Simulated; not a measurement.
# Pd6Sn6, PBE: a self-consistent calculation at fixed positions

Program: an electronic-structure code (development build), plane waves with its own PAW datasets. The cell is a crystal's, with a point defect. It was generated, and needn't be a real material.

## Input

Lengths are in Å, energies in eV and positions fractional. Keys for the starting density, mixing and convergence are left out.

```yaml
crystal:
  lattice:
    - [5.152125, 0.064728, -0.018293]
    - [0.079626, 6.294609, -0.013492]
    - [-1.957753, -0.040159, 7.448366]
  atoms:
    - { symbol: Pd, position: [0.240705, 0.29912, 0.331769] }
    - { symbol: Pd, position: [0.259934, 0.719305, 0.30962] }
    - { symbol: Sn, position: [0.702966, 0.283785, 0.657965] }
    - { symbol: Pd, position: [0.754088, 0.791025, 0.66416] }
    - { symbol: Sn, position: [0.149783, 0.960895, 0.644598] }
    - { symbol: Sn, position: [0.273243, 0.490832, 0.663915] }
    - { symbol: Sn, position: [0.80142, 0.027209, 0.365325] }
    - { symbol: Sn, position: [0.754376, 0.446345, 0.344207] }
    - { symbol: Pd, position: [0.47421, 0.238629, 0.998458] }
    - { symbol: Pd, position: [0.498959, 0.788334, 0.0036] }
    - { symbol: Pd, position: [0.008308, 0.010411, 0.998438] }
    - { symbol: Sn, position: [0.998437, 0.505029, 0.99327] }
kpoints:
  mp_grid: { grid: [4, 3, 3], shift: [0.5, 0.0, 0.0] }
magnetization:
  spin_polarized: false
scf:
  occupations: { method: fermi_dirac }
  lower_state_search: "off"
hamiltonian:
  pseudopotentials: { kind: paw }
  xc: pbe
basis:
  ecutwfc: 420
```

## Result

- Free energy: -77980.6676 eV per cell, -6498.3890 eV per atom (its zero depends on the PAW datasets)
- Energy extrapolated to zero smearing: -77980.5797 eV per cell
- Valence electrons: 192
- k-points at the start of the run: 18
- Spin: not polarised

Electrons near each atom are the smooth valence density's integral over a sphere (radii in Å: Pd 1.40, Sn 1.40). The spheres may overlap, only waves up to 11 Å⁻¹ are summed, and the values aren't ionic charges.

| Atom | Electrons |
|---|---|
| Pd 1 | 17.35 |
| Pd 2 | 17.16 |
| Sn 3 | 12.45 |
| Pd 4 | 17.35 |
| Sn 5 | 12.52 |
| Sn 6 | 12.34 |
| Sn 7 | 12.43 |
| Sn 8 | 12.38 |
| Pd 9 | 17.13 |
| Pd 10 | 17.08 |
| Pd 11 | 17.11 |
| Sn 12 | 12.15 |

Long-wave Fourier components of the smooth valence density, as its integral over the cell times exp(-iG·r), in electrons:

| h k l | d, Å | Re | Im |
|---|---|---|---|
| 0 0 1 | 7.441 | 3.39 | -3.91 |
| 0 1 0 | 6.293 | 2.89 | -0.54 |
| 1 0 0 | 4.977 | 1.95 | -6.13 |
| 0 1 -1 | 4.815 | 16.8 | -6.23 |
| 0 1 1 | 4.795 | 1.39 | 8.10 |
| 1 0 -1 | 4.739 | 7.48 | -5.19 |
| 1 1 0 | 3.949 | 10.5 | 11.4 |
| 1 -1 0 | 3.860 | 9.86 | 7.26 |
| 1 1 -1 | 3.832 | -4.75 | -4.03 |
| 1 -1 -1 | 3.741 | -11.7 | -15.4 |
| 0 0 2 | 3.721 | 11.3 | 1.46 |
| 1 0 1 | 3.718 | -22.0 | -5.43 |
| 1 0 -2 | 3.434 | -10.8 | 2.64 |
| 1 1 1 | 3.223 | -11.9 | -10.5 |

This state isn't known to be the ground state.
